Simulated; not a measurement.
# Cd3Nb, r2SCANh: a self-consistent calculation at fixed positions

Program: an electronic-structure code (development build), plane waves with its own PAW datasets. The cell is a known structure type with other elements put in, at an estimated volume. It was generated, and needn't be a real material.

## Input

Lengths are in Å, energies in eV and positions fractional. Keys for the starting density, mixing and convergence are left out.

```yaml
crystal:
  lattice:
    - [4.52946332, 0.0, 0.0]
    - [0.0, 4.52946332, 0.0]
    - [0.0, 0.0, 4.52946332]
  atoms:
    - { symbol: Cd, position: [0.0, 0.5, 0.5] }
    - { symbol: Cd, position: [0.5, 0.0, 0.5] }
    - { symbol: Cd, position: [0.5, 0.5, 0.0] }
    - { symbol: Nb, position: [0.0, 0.0, 0.0], spin: 1.0 }
kpoints:
  mp_grid: { grid: [2, 2, 2], shift: [0, 0, 0] }
magnetization:
  spin_polarized: true
scf:
  occupations: { method: fermi_dirac }
hamiltonian:
  pseudopotentials: { kind: paw }
  xc: r2scanh
basis:
  ecutwfc: 500
```

## Result

The hybrid ran on the mesh above. Its free energy and density were then corrected to a 4×4×4 mesh, by adding the change that an r2SCAN run showed between the two meshes.

- Free energy: -29366.2804 eV per cell, -7341.5701 eV per atom (its zero depends on the PAW datasets)
- Valence electrons: 73
- k-points at the start of the run: 4
- Spin: collinear
- Total spin moment of the cell: about 0.2 μB

Electrons near each atom are the smooth valence density's integral over a sphere (radii in Å: Cd 1.40, Nb 1.40). The spheres may overlap, only waves up to 11 Å⁻¹ are summed, and the values aren't ionic charges. The spin moments are the program's own, from other spheres that don't overlap.

| Atom | Electrons | Spin moment, μB |
|---|---|---|
| Cd 1 | 18.71 | 0.04 |
| Cd 2 | 18.71 | 0.04 |
| Cd 3 | 18.71 | 0.04 |
| Nb 4 | 10.89 | -0.01 |

Long-wave Fourier components of the smooth valence density, as its integral over the cell times exp(-iG·r), in electrons:

| h k l | d, Å | Re | Im |
|---|---|---|---|
| 0 0 1 | 4.529 | -7.04 | 0.00 |
| 0 1 0 | 4.529 | -7.04 | 0.00 |
| 1 0 0 | 4.529 | -7.04 | 0.00 |
| 0 1 1 | 3.203 | -6.99 | 0.00 |
| 0 1 -1 | 3.203 | -6.99 | 0.00 |
| 1 0 1 | 3.203 | -6.99 | 0.00 |
| 1 0 -1 | 3.203 | -6.99 | 0.00 |
| 1 1 0 | 3.203 | -6.99 | 0.00 |
| 1 -1 0 | 3.203 | -6.99 | 0.00 |
| 1 1 1 | 2.615 | 42.0 | 0.00 |
| 1 1 -1 | 2.615 | 42.0 | 0.00 |
| 1 -1 1 | 2.615 | 42.0 | 0.00 |
| 1 -1 -1 | 2.615 | 42.0 | 0.00 |
| 0 0 2 | 2.265 | 36.5 | 0.00 |

This state isn't known to be the ground state.
